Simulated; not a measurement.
# Ir2P, PBE: a self-consistent calculation at fixed positions

Program: an electronic-structure code (development build), plane waves with its own PAW datasets. The cell matches entry 1539075 of the Crystallography Open Database, at 1.032 times its volume per atom.

## Input

Lengths are in Å, energies in eV and positions fractional. Keys for the starting density, mixing and convergence are left out.

```yaml
crystal:
  lattice:
    - [0.0, 2.800769, 2.800769]
    - [2.800769, 0.0, 2.800769]
    - [2.800769, 2.800769, 0.0]
  atoms:
    - { symbol: Ir, position: [0.25, 0.25, 0.25] }
    - { symbol: Ir, position: [0.75, 0.75, 0.75] }
    - { symbol: P, position: [0.0, 0.0, 0.0] }
kpoints:
  mp_grid: { grid: [6, 6, 6], shift: [0.0, 0.0, 0.0] }
magnetization:
  spin_polarized: false
scf:
  occupations: { method: fermi_dirac }
  lower_state_search: "off"
hamiltonian:
  pseudopotentials: { kind: paw }
  xc: pbe
basis:
  ecutwfc: 420
```

## Result

- Free energy: -24627.4960 eV per cell, -8209.1653 eV per atom (its zero depends on the PAW datasets)
- Energy extrapolated to zero smearing: -24627.4764 eV per cell
- Valence electrons: 39
- k-points at the start of the run: 16
- Spin: not polarised

Electrons near each atom are the smooth valence density's integral over a sphere (radii in Å: Ir 1.40, P 1.39). The spheres may overlap, only waves up to 11 Å⁻¹ are summed, and the values aren't ionic charges.

| Atom | Electrons |
|---|---|
| Ir 1 | 16.26 |
| Ir 2 | 16.26 |
| P 3 | 5.58 |

Long-wave Fourier components of the smooth valence density, as its integral over the cell times exp(-iG·r), in electrons:

| h k l | d, Å | Re | Im |
|---|---|---|---|
| 0 0 1 | 3.234 | 1.99 | 0.00 |
| 0 1 0 | 3.234 | 1.99 | 0.00 |
| 1 0 0 | 3.234 | 1.99 | 0.00 |
| 1 1 1 | 3.234 | 1.99 | 0.00 |
| 0 1 1 | 2.801 | -17.0 | 0.00 |
| 1 0 1 | 2.801 | -17.0 | 0.00 |
| 1 1 0 | 2.801 | -17.0 | 0.00 |
| 1 2 1 | 1.980 | 11.4 | 0.00 |
| 2 1 1 | 1.980 | 11.4 | 0.00 |
| 0 1 -1 | 1.980 | 11.4 | 0.00 |
| 1 0 -1 | 1.980 | 11.4 | 0.00 |
| 1 1 2 | 1.980 | 11.4 | 0.00 |
| 1 -1 0 | 1.980 | 11.4 | 0.00 |
| 0 1 2 | 1.689 | -0.17 | 0.00 |

This state isn't known to be the ground state.
